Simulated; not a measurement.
# Re4V, HSE06: a self-consistent calculation at fixed positions

Program: an electronic-structure code (development build), plane waves with its own PAW datasets. The cell is a known structure type with other elements put in, at an estimated volume. It was generated, and needn't be a real material.

## Input

Lengths are in Å, energies in eV and positions fractional. Keys for the starting density, mixing and convergence are left out.

```yaml
crystal:
  lattice:
    - [0.0, 0.0, 3.757441]
    - [3.029853, -3.029853, 1.878721]
    - [3.029853, 3.029853, -1.878721]
  atoms:
    - { symbol: Re, position: [0.4, 0.8, 0.6] }
    - { symbol: Re, position: [0.2, 0.4, 0.8] }
    - { symbol: Re, position: [0.6, 0.2, 0.4] }
    - { symbol: Re, position: [0.8, 0.6, 0.2] }
    - { symbol: V, position: [0.0, 0.0, 0.0] }
kpoints:
  mp_grid: { grid: [3, 3, 3], shift: [0, 0, 0] }
magnetization:
  spin_polarized: false
scf:
  occupations: { method: fermi_dirac, width: 0.0114 }
hamiltonian:
  pseudopotentials: { kind: paw }
  xc: hse06
basis:
  ecutwfc: 420
```

## Result

The hybrid ran on the mesh above. Its free energy and density were then corrected to a 6×4×4 mesh, by adding the change that a PBE run showed between the two meshes.

- Free energy: -46387.0851 eV per cell, -9277.4170 eV per atom (its zero depends on the PAW datasets)
- Valence electrons: 73
- k-points at the start of the run: 6
- Spin: not polarised

Electrons near each atom are the smooth valence density's integral over a sphere (radii in Å: Re 1.40, V 1.40). The spheres may overlap, only waves up to 11 Å⁻¹ are summed, and the values aren't ionic charges.

| Atom | Electrons |
|---|---|
| Re 1 | 14.11 |
| Re 2 | 14.11 |
| Re 3 | 14.11 |
| Re 4 | 14.11 |
| V 5 | 12.78 |

Long-wave Fourier components of the smooth valence density, as its integral over the cell times exp(-iG·r), in electrons:

| h k l | d, Å | Re | Im |
|---|---|---|---|
| 0 0 1 | 4.285 | -0.73 | 0.00 |
| 0 1 0 | 4.285 | -0.73 | 0.00 |
| 1 0 0 | 3.193 | -0.06 | 0.00 |
| 1 0 -1 | 3.193 | -0.06 | 0.00 |
| 1 1 0 | 3.193 | -0.06 | 0.00 |
| 1 1 -1 | 3.193 | -0.06 | 0.00 |
| 0 1 1 | 3.030 | 0.09 | 0.00 |
| 0 1 -1 | 3.030 | 0.10 | 0.00 |
| 1 0 1 | 2.198 | 27.6 | 0.00 |
| 1 -1 0 | 2.198 | 0.91 | 0.00 |
| 1 0 -2 | 2.198 | 0.92 | 0.00 |
| 1 1 1 | 2.198 | 0.91 | 0.00 |
| 1 1 -2 | 2.198 | 27.6 | 0.00 |
| 1 2 0 | 2.198 | 27.6 | 0.00 |

This state isn't known to be the ground state.
